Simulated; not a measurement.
# CoN2Be2, HSE06: a self-consistent calculation at fixed positions

Program: an electronic-structure code (development build), plane waves with its own PAW datasets. The cell is a known structure type with other elements put in, then strained and with its atoms displaced. It was generated, and needn't be a real material.

## Input

Lengths are in Å, energies in eV and positions fractional. Keys for the starting density, mixing and convergence are left out.

```yaml
crystal:
  lattice:
    - [1.507302, 2.481909, -0.013925]
    - [-1.454219, 2.451262, -0.02726]
    - [0.022959, -0.040938, 4.853897]
  atoms:
    - { symbol: Co, position: [0.007361, 0.993775, 0.995804], spin: 3.0 }
    - { symbol: "N", position: [0.334686, 0.329995, 0.271373], spin: 0.0 }
    - { symbol: "N", position: [0.670676, 0.675599, 0.724812], spin: 0.0 }
    - { symbol: Be, position: [0.347476, 0.328275, 0.62404], spin: 0.0 }
    - { symbol: Be, position: [0.667061, 0.666333, 0.379066], spin: 0.0 }
kpoints:
  mp_grid: { grid: [7, 7, 4], shift: [0, 0, 0] }
magnetization:
  spin_polarized: true
scf:
  occupations: { method: fermi_dirac }
hamiltonian:
  pseudopotentials: { kind: paw }
  xc: hse06
basis:
  ecutwfc: 420
```

## Result

- Free energy: -6080.9391 eV per cell, -1216.1878 eV per atom (its zero depends on the PAW datasets)
- Energy extrapolated to zero smearing: -6080.9391 eV per cell
- Valence electrons: 31
- k-points at the start of the run: 99
- Spin: collinear
- Total spin moment of the cell: about 3.0 μB

Electrons near each atom are the smooth valence density's integral over a sphere (radii in Å: Co 1.39, N 1.02, Be 1.31). The spheres may overlap, only waves up to 11 Å⁻¹ are summed, and the values aren't ionic charges. The spin moments are the program's own, from other spheres that don't overlap.

| Atom | Electrons | Spin moment, μB |
|---|---|---|
| Co 1 | 16.83 | 2.54 |
| N 2 | 5.22 | 0.13 |
| N 3 | 5.26 | 0.12 |
| Be 4 | 4.03 | 0.01 |
| Be 5 | 4.03 | 0.01 |

Long-wave Fourier components of the smooth valence density, as its integral over the cell times exp(-iG·r), in electrons:

| h k l | d, Å | Re | Im |
|---|---|---|---|
| 0 0 1 | 4.853 | 11.8 | 0.39 |
| 1 0 0 | 2.563 | 7.97 | -0.46 |
| 0 1 0 | 2.515 | 8.15 | 0.49 |
| 1 1 0 | 2.466 | 7.70 | 0.03 |
| 0 0 2 | 2.427 | 5.68 | 0.46 |
| 1 0 -1 | 2.267 | 15.4 | -0.90 |
| 1 0 1 | 2.266 | 6.93 | -0.23 |
| 0 1 -1 | 2.248 | 15.3 | -0.02 |
| 0 1 1 | 2.218 | 6.73 | 0.71 |
| 1 1 -1 | 2.214 | 7.03 | -0.17 |
| 1 1 1 | 2.183 | 14.7 | 0.10 |
| 1 0 -2 | 1.762 | 9.19 | -0.89 |
| 1 0 2 | 1.762 | 11.0 | 0.08 |
| 0 1 -2 | 1.761 | 9.12 | -0.14 |

This state isn't known to be the ground state. A hybrid can settle in a wrong state on a partly filled d or f shell, so these values are doubtful.
